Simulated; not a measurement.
# N2C4H8, r2SCAN: a self-consistent calculation at fixed positions

Program: an electronic-structure code (development build), plane waves with its own PAW datasets. The system is an isolated atom, molecule or cluster in a periodic box.

## Input

Lengths are in Å, energies in eV and positions fractional. Keys for the starting density, mixing and convergence are left out.

```yaml
crystal:
  lattice:
    - [13.487735, 0.0, 0.0]
    - [0.0, 14.025607, 0.0]
    - [0.0, 0.0, 12.479926]
  atoms:
    - { symbol: "N", position: [0.407539181, 0.587346231, 0.558122742] }
    - { symbol: C, position: [0.476253438, 0.530948414, 0.513705403] }
    - { symbol: C, position: [0.519632355, 0.553742399, 0.416419978] }
    - { symbol: C, position: [0.508296311, 0.42736651, 0.554468062] }
    - { symbol: C, position: [0.599531482, 0.412811868, 0.570997468] }
    - { symbol: "N", position: [0.412921263, 0.361812524, 0.583756501] }
    - { symbol: H, position: [0.352001201, 0.600458348, 0.510131599] }
    - { symbol: H, position: [0.436451765, 0.661497789, 0.563311707] }
    - { symbol: H, position: [0.504219713, 0.623277464, 0.389076662] }
    - { symbol: H, position: [0.570884196, 0.507541483, 0.380426863] }
    - { symbol: H, position: [0.647998799, 0.455564483, 0.562422254] }
    - { symbol: H, position: [0.615271662, 0.346378822, 0.597044767] }
    - { symbol: H, position: [0.369761365, 0.405481338, 0.619573137] }
    - { symbol: H, position: [0.393989151, 0.338502211, 0.506772585] }
kpoints:
  mp_grid: { grid: [1, 1, 1], shift: [0.0, 0.0, 0.0] }
magnetization:
  spin_polarized: false
scf:
  occupations: { method: fermi_dirac }
  lower_state_search: "off"
hamiltonian:
  pseudopotentials: { kind: paw }
  xc: r2scan
basis:
  ecutwfc: 500
```

## Result

- Free energy: -1900.6950 eV per cell, -135.7639 eV per atom (its zero depends on the PAW datasets)
- Energy extrapolated to zero smearing: -1900.6950 eV per cell
- Valence electrons: 34
- k-points at the start of the run: 1
- Spin: not polarised

Electrons near each atom are the smooth valence density's integral over a sphere (radii in Å: N 1.02, C 1.06, H 0.66). The spheres may overlap, only waves up to 11 Å⁻¹ are summed, and the values aren't ionic charges.

| Atom | Electrons |
|---|---|
| N 1 | 5.61 |
| C 2 | 4.80 |
| C 3 | 4.59 |
| C 4 | 4.52 |
| C 5 | 5.06 |
| N 6 | 5.33 |
| H 7 | 1.05 |
| H 8 | 0.81 |
| H 9 | 0.92 |
| H 10 | 0.92 |
| H 11 | 1.16 |
| H 12 | 0.98 |
| H 13 | 1.08 |
| H 14 | 0.91 |

Long-wave Fourier components of the smooth valence density, as its integral over the cell times exp(-iG·r), in electrons:

| h k l | d, Å | Re | Im |
|---|---|---|---|
| 0 1 0 | 14.026 | -27.5 | -3.32 |
| 1 0 0 | 13.488 | -29.2 | -3.43 |
| 0 0 1 | 12.480 | -29.7 | 6.47 |
| 1 1 0 | 9.722 | 25.0 | 4.48 |
| 1 -1 0 | 9.722 | 22.6 | -0.36 |
| 0 1 1 | 9.323 | 28.2 | -1.81 |
| 0 1 -1 | 9.323 | 20.1 | 7.19 |
| 1 0 1 | 9.160 | 27.4 | -1.74 |
| 1 0 -1 | 9.160 | 23.7 | 8.05 |
| 1 1 1 | 7.669 | -26.9 | -0.20 |
| 1 1 -1 | 7.669 | -17.3 | -7.63 |
| 1 -1 1 | 7.669 | -17.6 | 2.97 |
| 1 -1 -1 | 7.669 | -21.8 | -2.92 |
| 0 2 0 | 7.013 | 12.6 | 3.17 |

This state isn't known to be the ground state.
